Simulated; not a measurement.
# Ti8O15, PBE +U: a self-consistent calculation at fixed positions

Program: an electronic-structure code (development build), plane waves with its own PAW datasets. The cell is a crystal's, with a point defect. It was generated, and needn't be a real material.

## Input

Lengths are in Å, energies in eV and positions fractional. Keys for the starting density, mixing and convergence are left out.

```yaml
crystal:
  lattice:
    - [4.57781836, 4.57781836, 0.0]
    - [-4.57781836, 4.57781836, 0.0]
    - [0.0, 0.0, 5.90538569]
  atoms:
    - { symbol: Ti, position: [0.0, 0.003933763, 0.005017555], spin: 1.0 }
    - { symbol: Ti, position: [0.0, 0.003933763, 0.494982445] }
    - { symbol: Ti, position: [0.5, 0.5, 0.0] }
    - { symbol: Ti, position: [0.5, 0.5, 0.5] }
    - { symbol: Ti, position: [0.5, 0.0, 0.25] }
    - { symbol: Ti, position: [0.5, 0.0, 0.75] }
    - { symbol: Ti, position: [0.0, 0.5, 0.25] }
    - { symbol: Ti, position: [0.0, 0.493964931, 0.75] }
    - { symbol: O, position: [0.304, 0.0, 0.0] }
    - { symbol: O, position: [0.304, 0.0, 0.5] }
    - { symbol: O, position: [0.804, 0.5, 0.0] }
    - { symbol: O, position: [0.804, 0.5, 0.5] }
    - { symbol: O, position: [0.696, 0.0, 0.0] }
    - { symbol: O, position: [0.696, 0.0, 0.5] }
    - { symbol: O, position: [0.196, 0.5, 0.0] }
    - { symbol: O, position: [0.196, 0.5, 0.5] }
    - { symbol: O, position: [0.5, 0.696, 0.25] }
    - { symbol: O, position: [0.5, 0.696, 0.75] }
    - { symbol: O, position: [0.0, 0.196, 0.25] }
    - { symbol: O, position: [0.0, 0.196, 0.75] }
    - { symbol: O, position: [0.5, 0.304, 0.25] }
    - { symbol: O, position: [0.5, 0.304, 0.75] }
    - { symbol: O, position: [0.0, 0.804, 0.25] }
kpoints:
  mp_grid: { grid: [3, 3, 3], shift: [0.0, 0.0, 0.5] }
magnetization:
  spin_polarized: true
scf:
  occupations: { method: gaussian, width: 0.033 }
hamiltonian:
  pseudopotentials: { kind: paw }
  xc: pbe
  hubbard:
    projectors: all-electron-ortho-atomic
    sites: [{ species: Ti, l: d, u_eff: 5.4 }]
basis:
  ecutwfc: 420
total_charge: 1
```

## Result

- Free energy: -28514.7577 eV per cell, -1239.7721 eV per atom (its zero depends on the PAW datasets)
- Energy extrapolated to zero smearing: -28514.7577 eV per cell
- Valence electrons: 185
- k-points at the start of the run: 10
- Spin: collinear
- Total spin moment of the cell: about 1.0 μB

Electrons near each atom are the smooth valence density's integral over a sphere (radii in Å: Ti 1.40, O 0.95). The spheres may overlap, only waves up to 11 Å⁻¹ are summed, and the values aren't ionic charges. The spin moments are the program's own, from other spheres that don't overlap.

| Atom | Electrons | Spin moment, μB |
|---|---|---|
| Ti 1 | 11.62 | 0.18 |
| Ti 2 | 11.62 | 0.18 |
| Ti 3 | 11.83 | 0.00 |
| Ti 4 | 11.83 | 0.00 |
| Ti 5 | 11.82 | 0.01 |
| Ti 6 | 11.83 | 0.00 |
| Ti 7 | 11.83 | 0.01 |
| Ti 8 | 11.63 | 0.09 |
| O 9 | 5.81 | 0.00 |
| O 10 | 5.81 | 0.00 |
| O 11 | 5.81 | 0.00 |
| O 12 | 5.81 | 0.00 |
| O 13 | 5.81 | 0.00 |
| O 14 | 5.81 | 0.00 |
| O 15 | 5.81 | 0.00 |
| O 16 | 5.81 | 0.00 |
| O 17 | 5.81 | 0.00 |
| O 18 | 5.81 | 0.00 |
| O 19 | 5.82 | -0.01 |
| O 20 | 5.80 | -0.03 |
| O 21 | 5.81 | 0.00 |
| O 22 | 5.81 | 0.00 |
| O 23 | 5.81 | -0.02 |

Long-wave Fourier components of the smooth valence density, as its integral over the cell times exp(-iG·r), in electrons:

| h k l | d, Å | Re | Im |
|---|---|---|---|
| 0 1 0 | 6.474 | -1.90 | -6.33 |
| 1 0 0 | 6.474 | -5.85 | 0.00 |
| 0 0 1 | 5.905 | 0.00 | -6.33 |
| 1 1 0 | 4.578 | -1.77 | -5.94 |
| 1 -1 0 | 4.578 | -1.77 | 5.94 |
| 0 1 1 | 4.363 | 5.45 | -2.34 |
| 0 1 -1 | 4.363 | -5.45 | 2.34 |
| 1 0 1 | 4.363 | 0.00 | -5.94 |
| 1 0 -1 | 4.363 | 0.00 | 5.94 |
| 1 1 1 | 3.618 | 5.08 | -2.18 |
| 1 1 -1 | 3.618 | -5.08 | 2.18 |
| 1 -1 1 | 3.618 | -5.08 | -2.18 |
| 1 -1 -1 | 3.618 | 5.08 | 2.18 |
| 0 2 0 | 3.237 | 71.5 | -3.16 |

This state isn't known to be the ground state.
